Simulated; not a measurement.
# Cl8Li4Co2, r2SCAN: a self-consistent calculation at fixed positions

Program: an electronic-structure code (development build), plane waves with its own PAW datasets. The cell is a known structure type with other elements put in, at an estimated volume. It was generated, and needn't be a real material.

## Input

Lengths are in Å, energies in eV and positions fractional. Keys for the starting density, mixing and convergence are left out.

```yaml
crystal:
  lattice:
    - [0.0, 5.15202712, 5.15202712]
    - [5.15202712, 0.0, 5.15202712]
    - [5.15202712, 5.15202712, 0.0]
  atoms:
    - { symbol: Cl, position: [0.25286, 0.25286, 0.25286] }
    - { symbol: Cl, position: [0.25858, 0.74714, 0.74714] }
    - { symbol: Cl, position: [0.25286, 0.25286, 0.74142] }
    - { symbol: Cl, position: [0.74714, 0.25858, 0.74714] }
    - { symbol: Cl, position: [0.74142, 0.25286, 0.25286] }
    - { symbol: Cl, position: [0.74714, 0.74714, 0.74714] }
    - { symbol: Cl, position: [0.25286, 0.74142, 0.25286] }
    - { symbol: Cl, position: [0.74714, 0.74714, 0.25858] }
    - { symbol: Li, position: [0.5, 0.5, 0.5] }
    - { symbol: Li, position: [0.0, 0.5, 0.5] }
    - { symbol: Li, position: [0.5, 0.5, 0.0] }
    - { symbol: Li, position: [0.5, 0.0, 0.5] }
    - { symbol: Co, position: [0.125, 0.125, 0.125] }
    - { symbol: Co, position: [0.875, 0.875, 0.875] }
kpoints:
  mp_grid: { grid: [3, 3, 3], shift: [0.0, 0.0, 0.0] }
magnetization:
  spin_polarized: false
scf:
  occupations: { method: fermi_dirac, width: 0.0536 }
  lower_state_search: "off"
hamiltonian:
  pseudopotentials: { kind: paw }
  xc: r2scan
basis:
  ecutwfc: 500
```

## Result

- Free energy: -19768.9242 eV per cell, -1412.0660 eV per atom (its zero depends on the PAW datasets)
- Energy extrapolated to zero smearing: -19768.7936 eV per cell
- Valence electrons: 102
- k-points at the start of the run: 4
- Spin: not polarised

Electrons near each atom are the smooth valence density's integral over a sphere (radii in Å: Cl 1.28, Li 1.40, Co 1.39). The spheres may overlap, only waves up to 11 Å⁻¹ are summed, and the values aren't ionic charges.

| Atom | Electrons |
|---|---|
| Cl 1 | 6.26 |
| Cl 2 | 6.26 |
| Cl 3 | 6.26 |
| Cl 4 | 6.26 |
| Cl 5 | 6.26 |
| Cl 6 | 6.26 |
| Cl 7 | 6.26 |
| Cl 8 | 6.26 |
| Li 9 | 2.68 |
| Li 10 | 2.68 |
| Li 11 | 2.68 |
| Li 12 | 2.68 |
| Co 13 | 16.39 |
| Co 14 | 16.39 |

Long-wave Fourier components of the smooth valence density, as its integral over the cell times exp(-iG·r), in electrons:

| h k l | d, Å | Re | Im |
|---|---|---|---|
| 1 1 1 | 5.949 | -15.7 | 0.00 |
| 0 0 1 | 5.949 | 15.7 | 0.00 |
| 0 1 0 | 5.949 | 15.7 | 0.00 |
| 1 0 0 | 5.949 | 15.7 | 0.00 |
| 1 2 1 | 3.643 | -27.0 | 0.00 |
| 2 1 1 | 3.643 | -27.0 | 0.00 |
| 0 1 -1 | 3.643 | 27.0 | 0.00 |
| 1 0 -1 | 3.643 | 27.0 | 0.00 |
| 1 1 2 | 3.643 | -27.0 | 0.00 |
| 1 -1 0 | 3.643 | 27.0 | 0.00 |
| 0 1 2 | 3.107 | -21.4 | 0.00 |
| 0 2 1 | 3.107 | -21.4 | 0.00 |
| 1 0 2 | 3.107 | -21.4 | 0.00 |
| 1 2 2 | 3.107 | -21.4 | 0.00 |

This state isn't known to be the ground state.
